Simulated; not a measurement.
# F8Ag2Na2, r2SCAN: a self-consistent calculation at fixed positions

Program: an electronic-structure code (development build), plane waves with its own PAW datasets. The cell is strained, with displaced atoms. It was generated, and needn't be a real material.

## Input

Lengths are in Å, energies in eV and positions fractional. Keys for the starting density, mixing and convergence are left out.

```yaml
crystal:
  lattice:
    - [0.00402, 5.555549, -0.007448]
    - [5.536531, 0.00402, 0.00153]
    - [2.768818, 2.786884, -5.283698]
  atoms:
    - { symbol: F, position: [0.796377, 0.288892, 0.755059] }
    - { symbol: F, position: [0.288956, 0.459605, 0.754559] }
    - { symbol: F, position: [0.455121, 0.957238, 0.741959] }
    - { symbol: F, position: [0.966792, 0.806622, 0.72253] }
    - { symbol: F, position: [0.699132, 0.542777, 0.251499] }
    - { symbol: F, position: [0.208767, 0.710698, 0.251162] }
    - { symbol: F, position: [0.036356, 0.188655, 0.269468] }
    - { symbol: F, position: [0.539414, 0.040489, 0.249211] }
    - { symbol: Ag, position: [0.513436, 0.994237, 0.993348] }
    - { symbol: Ag, position: [0.006028, 0.510515, 0.002102] }
    - { symbol: Na, position: [0.251618, 0.248279, 0.496769] }
    - { symbol: Na, position: [0.747824, 0.769006, 0.497022] }
kpoints:
  mp_grid: { grid: [4, 4, 4], shift: [0.0, 0.0, 0.5] }
magnetization:
  spin_polarized: false
scf:
  occupations: { method: methfessel_paxton, width: 0.1747 }
  lower_state_search: "off"
hamiltonian:
  pseudopotentials: { kind: paw }
  xc: r2scan
basis:
  ecutwfc: 500
```

## Result

- Free energy: -24662.2086 eV per cell, -2055.1841 eV per atom (its zero depends on the PAW datasets)
- Energy extrapolated to zero smearing: -24662.2086 eV per cell
- Valence electrons: 112
- k-points at the start of the run: 32
- Spin: not polarised

Electrons near each atom are the smooth valence density's integral over a sphere (radii in Å: F 0.96, Ag 1.40, Na 1.40). The spheres may overlap, only waves up to 11 Å⁻¹ are summed, and the values aren't ionic charges.

| Atom | Electrons |
|---|---|
| F 1 | 6.75 |
| F 2 | 6.73 |
| F 3 | 6.73 |
| F 4 | 6.69 |
| F 5 | 6.73 |
| F 6 | 6.73 |
| F 7 | 6.69 |
| F 8 | 6.73 |
| Ag 9 | 18.90 |
| Ag 10 | 18.60 |
| Na 11 | 8.27 |
| Na 12 | 8.29 |

Long-wave Fourier components of the smooth valence density, as the integral over the cell of the density times exp(-iG·r), in electrons:

| h k l | d, Å | Re | Im |
|---|---|---|---|
| 0 0 1 | 5.281 | 14.5 | 0.08 |
| 1 0 1 | 4.922 | -0.83 | 0.63 |
| 1 0 0 | 4.911 | -0.06 | 0.19 |
| 0 1 0 | 4.905 | 2.60 | 1.81 |
| 0 1 1 | 4.902 | -1.55 | 1.56 |
| 1 1 1 | 3.925 | -26.1 | 0.90 |
| 1 -1 0 | 3.919 | -25.6 | 2.35 |
| 1 1 2 | 3.152 | -38.1 | 2.75 |
| 1 -1 1 | 3.150 | -40.5 | -0.44 |
| 1 1 0 | 3.148 | -37.1 | 2.28 |
| 1 -1 -1 | 3.143 | -39.0 | 2.14 |
| 1 0 2 | 2.977 | 0.73 | -0.24 |
| 0 1 -1 | 2.971 | -2.31 | 0.23 |
| 1 0 -1 | 2.970 | -1.52 | 0.69 |

This state isn't known to be the ground state.
